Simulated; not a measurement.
# Li2Si4Al, a composed functional: a self-consistent calculation at fixed positions

Program: an electronic-structure code (development build), plane waves with its own PAW datasets. The system is an isolated atom, molecule or cluster in a periodic box.

## Input

Lengths are in Å, energies in eV and positions fractional. Keys for the starting density, mixing and convergence are left out.

```yaml
crystal:
  lattice:
    - [11.92517, 0.0, 0.0]
    - [0.0, 14.114801, 0.0]
    - [0.0, 0.0, 12.396434]
  atoms:
    - { symbol: Li, position: [0.515935399, 0.432132887, 0.551189544] }
    - { symbol: Si, position: [0.671831518, 0.4628162, 0.419694369] }
    - { symbol: Si, position: [0.495869401, 0.566275758, 0.684307217] }
    - { symbol: Si, position: [0.328168482, 0.414615672, 0.444933697] }
    - { symbol: Al, position: [0.487941944, 0.445004368, 0.315692783] }
    - { symbol: Li, position: [0.459506331, 0.722740345, 0.582148358] }
    - { symbol: Si, position: [0.550283402, 0.277259655, 0.65716155] }
kpoints:
  mp_grid: { grid: [1, 1, 1], shift: [0.0, 0.0, 0.0] }
magnetization:
  spin_polarized: true
scf:
  occupations: { method: gaussian, width: 0.0265 }
hamiltonian:
  pseudopotentials: { kind: paw }
  xc: { exchange: r2scan, correlation: pbe }
basis:
  ecutwfc: 500
```

## Result

- Free energy: -3491.4990 eV per cell, -498.7856 eV per atom (its zero depends on the PAW datasets)
- Energy extrapolated to zero smearing: -3491.4990 eV per cell
- Valence electrons: 25
- k-points at the start of the run: 1
- Spin: collinear
- Total spin moment of the cell: about 3.0 μB

Electrons near each atom are the smooth valence density's integral over a sphere (radii in Å: Li 1.40, Si 1.40, Al 1.40). The spheres may overlap, only waves up to 11 Å⁻¹ are summed, and the values aren't ionic charges. The spin moments are the program's own, from other spheres that don't overlap.

| Atom | Electrons | Spin moment, μB |
|---|---|---|
| Li 1 | 2.83 | 0.02 |
| Si 2 | 2.78 | -0.45 |
| Si 3 | 2.74 | 0.30 |
| Si 4 | 2.79 | 0.51 |
| Al 5 | 1.79 | 0.01 |
| Li 6 | 2.28 | 0.03 |
| Si 7 | 2.60 | 0.71 |

Long-wave Fourier components of the smooth valence density, as its integral over the cell times exp(-iG·r), in electrons:

| h k l | d, Å | Re | Im |
|---|---|---|---|
| 0 1 0 | 14.115 | -17.1 | -4.66 |
| 0 0 1 | 12.396 | -16.4 | 3.25 |
| 1 0 0 | 11.925 | -18.7 | 0.52 |
| 0 1 1 | 9.314 | 10.3 | 3.44 |
| 0 1 -1 | 9.314 | 12.6 | 2.87 |
| 1 1 0 | 9.109 | 13.0 | 2.27 |
| 1 -1 0 | 9.109 | 11.4 | -3.02 |
| 1 0 1 | 8.594 | 11.5 | -4.57 |
| 1 0 -1 | 8.594 | 11.9 | 4.34 |
| 1 1 1 | 7.340 | -7.63 | 1.19 |
| 1 1 -1 | 7.340 | -8.32 | -3.80 |
| 1 -1 1 | 7.340 | -8.36 | 1.58 |
| 1 -1 -1 | 7.340 | -6.31 | 2.12 |
| 0 2 0 | 7.057 | 4.97 | 5.19 |

A later search on this cell and these settings reached a state 2.1 meV per atom lower, so the state above isn't the ground state.
